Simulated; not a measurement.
# Mo2Zn2O8Ge, PBE: a self-consistent calculation at fixed positions

Program: an electronic-structure code (development build), plane waves with its own PAW datasets. The cell is a crystal's, with a point defect. It was generated, and needn't be a real material.

## Input

Lengths are in Å, energies in eV and positions fractional. Keys for the starting density, mixing and convergence are left out.

```yaml
crystal:
  lattice:
    - [4.93949, -0.001766, -0.017471]
    - [-0.002157, 5.868399, -0.031362]
    - [-0.046153, -0.026749, 5.334893]
  atoms:
    - { symbol: Mo, position: [0.998694, 0.812032, 0.240224] }
    - { symbol: Mo, position: [0.996772, 0.196678, 0.747033] }
    - { symbol: Zn, position: [0.498026, 0.689123, 0.742582] }
    - { symbol: Zn, position: [0.505606, 0.297969, 0.260637] }
    - { symbol: O, position: [0.260014, 0.610825, 0.405897] }
    - { symbol: O, position: [0.735284, 0.615846, 0.097746] }
    - { symbol: O, position: [0.752202, 0.373925, 0.61574] }
    - { symbol: O, position: [0.246661, 0.384822, 0.906604] }
    - { symbol: O, position: [0.777154, 0.895472, 0.562854] }
    - { symbol: O, position: [0.210365, 0.89113, 0.928892] }
    - { symbol: O, position: [0.211083, 0.10232, 0.434968] }
    - { symbol: O, position: [0.777044, 0.088354, 0.067273] }
    - { symbol: Ge, position: [0.97522, 0.304013, 0.252245] }
kpoints:
  mp_grid: { grid: [4, 3, 4], shift: [0.0, 0.0, 0.5] }
magnetization:
  spin_polarized: false
scf:
  occupations: { method: fermi_dirac }
  lower_state_search: "off"
hamiltonian:
  pseudopotentials: { kind: paw }
  xc: pbe
basis:
  ecutwfc: 420
```

## Result

- Free energy: -25379.9984 eV per cell, -1952.3076 eV per atom (its zero depends on the PAW datasets)
- Energy extrapolated to zero smearing: -25379.8784 eV per cell
- Valence electrons: 114
- k-points at the start of the run: 24
- Spin: not polarised

Electrons near each atom are the smooth valence density's integral over a sphere (radii in Å: Mo 1.40, Zn 1.40, O 0.95, Ge 1.40). The spheres may overlap, only waves up to 11 Å⁻¹ are summed, and the values aren't ionic charges.

| Atom | Electrons |
|---|---|
| Mo 1 | 12.99 |
| Mo 2 | 13.54 |
| Zn 3 | 11.12 |
| Zn 4 | 11.35 |
| O 5 | 5.60 |
| O 6 | 5.63 |
| O 7 | 5.75 |
| O 8 | 5.65 |
| O 9 | 5.60 |
| O 10 | 5.62 |
| O 11 | 5.72 |
| O 12 | 5.73 |
| Ge 13 | 13.69 |

Long-wave Fourier components of the smooth valence density, as its integral over the cell times exp(-iG·r), in electrons:

| h k l | d, Å | Re | Im |
|---|---|---|---|
| 0 1 0 | 5.868 | -1.63 | -11.7 |
| 0 0 1 | 5.335 | -0.61 | -11.4 |
| 1 0 0 | 4.939 | 16.6 | 2.52 |
| 0 1 -1 | 3.968 | 7.48 | -0.92 |
| 0 1 1 | 3.927 | -7.06 | 3.63 |
| 1 -1 0 | 3.780 | 10.9 | 10.8 |
| 1 1 0 | 3.777 | 14.9 | -10.1 |
| 1 0 -1 | 3.647 | -0.66 | 9.98 |
| 1 0 1 | 3.602 | 3.00 | -9.51 |
| 1 1 -1 | 3.106 | -20.4 | -1.74 |
| 1 -1 -1 | 3.088 | 20.5 | -4.76 |
| 1 -1 1 | 3.080 | -20.2 | 2.68 |
| 1 1 1 | 3.060 | 19.6 | 3.19 |
| 0 2 0 | 2.934 | -24.3 | 6.00 |

This state isn't known to be the ground state.
